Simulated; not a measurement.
# SnTl2As2Se6, r2SCAN: a self-consistent calculation at fixed positions

Program: an electronic-structure code (development build), plane waves with its own PAW datasets. The cell is a known structure type with other elements put in, at an estimated volume, with no exact symmetry. It was generated, and needn't be a real material.

## Input

Lengths are in Å, energies in eV and positions fractional. Keys for the starting density, mixing and convergence are left out.

```yaml
crystal:
  lattice:
    - [6.80809307, 0.03205425, -0.0174471]
    - [-3.3762869, 5.85334288, 0.01593246]
    - [-0.01871095, 0.00892725, 7.32770856]
  atoms:
    - { symbol: Sn, position: [0.00059, 0.024803, 0.972023] }
    - { symbol: Tl, position: [0.362772, 0.677066, 0.408842] }
    - { symbol: Tl, position: [0.678111, 0.327301, 0.606134] }
    - { symbol: As, position: [0.347381, 0.645171, 0.910973] }
    - { symbol: As, position: [0.619793, 0.297217, 0.059212] }
    - { symbol: Se, position: [0.248756, 0.363452, 0.784914] }
    - { symbol: Se, position: [0.668383, 0.85176, 0.748705] }
    - { symbol: Se, position: [0.114511, 0.793653, 0.75122] }
    - { symbol: Se, position: [0.790767, 0.65081, 0.168641] }
    - { symbol: Se, position: [0.299385, 0.123599, 0.233014] }
    - { symbol: Se, position: [0.89481, 0.209216, 0.2083] }
kpoints:
  mp_grid: { grid: [3, 3, 3], shift: [0.0, 0.0, 0.0] }
magnetization:
  spin_polarized: false
scf:
  occupations: { method: cold, width: 0.0689 }
  lower_state_search: "off"
hamiltonian:
  pseudopotentials: { kind: paw }
  xc: r2scan
basis:
  ecutwfc: 500
```

## Result

- Free energy: -71553.5008 eV per cell, -6504.8637 eV per atom (its zero depends on the PAW datasets)
- Energy extrapolated to zero smearing: -71553.5008 eV per cell
- Valence electrons: 166
- k-points at the start of the run: 14
- Spin: not polarised

Electrons near each atom are the smooth valence density's integral over a sphere (radii in Å: Sn 1.40, Tl 1.40, As 1.40, Se 1.40). The spheres may overlap, only waves up to 11 Å⁻¹ are summed, and the values aren't ionic charges.

| Atom | Electrons |
|---|---|
| Sn 1 | 12.49 |
| Tl 2 | 11.14 |
| Tl 3 | 11.14 |
| As 4 | 14.83 |
| As 5 | 14.25 |
| Se 6 | 15.81 |
| Se 7 | 15.24 |
| Se 8 | 15.03 |
| Se 9 | 15.21 |
| Se 10 | 15.14 |
| Se 11 | 15.12 |

Long-wave Fourier components of the smooth valence density, as its integral over the cell times exp(-iG·r), in electrons:

| h k l | d, Å | Re | Im |
|---|---|---|---|
| 0 0 1 | 7.328 | 34.1 | 7.40 |
| 1 0 0 | 5.913 | -2.75 | -2.58 |
| 0 1 0 | 5.869 | -1.56 | -1.54 |
| 1 -1 0 | 5.865 | 11.6 | 2.58 |
| 1 0 -1 | 4.609 | -7.03 | 5.96 |
| 1 0 1 | 4.595 | 24.6 | -0.71 |
| 1 -1 -1 | 4.592 | 33.9 | -2.94 |
| 0 1 1 | 4.586 | -21.4 | -10.2 |
| 0 1 -1 | 4.575 | 29.0 | -1.96 |
| 1 -1 1 | 4.566 | -3.23 | 0.05 |
| 0 0 2 | 3.664 | -37.0 | -8.77 |
| 1 1 0 | 3.406 | 21.3 | 0.99 |
| 2 -1 0 | 3.404 | 18.2 | -7.59 |
| 1 -2 0 | 3.379 | 20.3 | -4.46 |

This state isn't known to be the ground state.
